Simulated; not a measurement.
# Au3RbSe2, r2SCAN: a self-consistent calculation at fixed positions

Program: an electronic-structure code (development build), plane waves with its own PAW datasets. The cell is strained, with displaced atoms. It was generated, and needn't be a real material.

## Input

Lengths are in Å, energies in eV and positions fractional. Keys for the starting density, mixing and convergence are left out.

```yaml
crystal:
  lattice:
    - [5.984627, -0.013889, -0.004089]
    - [-3.004342, 5.227341, 0.012813]
    - [-0.003495, 0.010628, 5.223979]
  atoms:
    - { symbol: Au, position: [0.501964, 0.993236, 0.014551] }
    - { symbol: Au, position: [0.04033, 0.522079, 0.987219] }
    - { symbol: Au, position: [0.513804, 0.506199, 0.989692] }
    - { symbol: Rb, position: [0.020673, 0.996052, 0.486204] }
    - { symbol: Se, position: [0.665483, 0.304966, 0.36534] }
    - { symbol: Se, position: [0.307747, 0.662748, 0.687151] }
kpoints:
  mp_grid: { grid: [4, 4, 4], shift: [0.0, 0.5, 0.5] }
magnetization:
  spin_polarized: false
scf:
  occupations: { method: cold, width: 0.0139 }
  lower_state_search: "off"
hamiltonian:
  pseudopotentials: { kind: paw }
  xc: r2scan
basis:
  ecutwfc: 500
```

## Result

- Free energy: -53726.2384 eV per cell, -8954.3731 eV per atom (its zero depends on the PAW datasets)
- Energy extrapolated to zero smearing: -53726.2384 eV per cell
- Valence electrons: 98
- k-points at the start of the run: 32
- Spin: not polarised

Electrons near each atom are the smooth valence density's integral over a sphere (radii in Å: Au 1.40, Rb 1.40, Se 1.40). The spheres may overlap, only waves up to 11 Å⁻¹ are summed, and the values aren't ionic charges.

| Atom | Electrons |
|---|---|
| Au 1 | 17.94 |
| Au 2 | 18.16 |
| Au 3 | 17.82 |
| Rb 4 | 7.45 |
| Se 5 | 15.04 |
| Se 6 | 15.71 |

Long-wave Fourier components of the smooth valence density, as the integral over the cell of the density times exp(-iG·r), in electrons:

| h k l | d, Å | Re | Im |
|---|---|---|---|
| 0 0 1 | 5.224 | 26.7 | 2.66 |
| 0 1 0 | 5.220 | -21.2 | 2.42 |
| 1 -1 0 | 5.202 | -26.8 | 1.19 |
| 1 0 0 | 5.182 | -21.9 | -4.25 |
| 0 1 1 | 3.700 | -31.8 | 0.05 |
| 1 -1 -1 | 3.692 | 5.44 | 5.45 |
| 0 1 -1 | 3.685 | 4.84 | 13.0 |
| 1 0 1 | 3.680 | 5.16 | -2.36 |
| 1 -1 1 | 3.680 | -26.4 | 4.51 |
| 1 0 -1 | 3.677 | -31.8 | -5.65 |
| 1 -2 0 | 3.015 | 13.3 | -1.73 |
| 1 1 0 | 3.002 | 14.5 | 6.24 |
| 2 -1 0 | 2.992 | 14.1 | 5.27 |
| 1 -2 -1 | 2.616 | -20.0 | 0.80 |

This state isn't known to be the ground state.
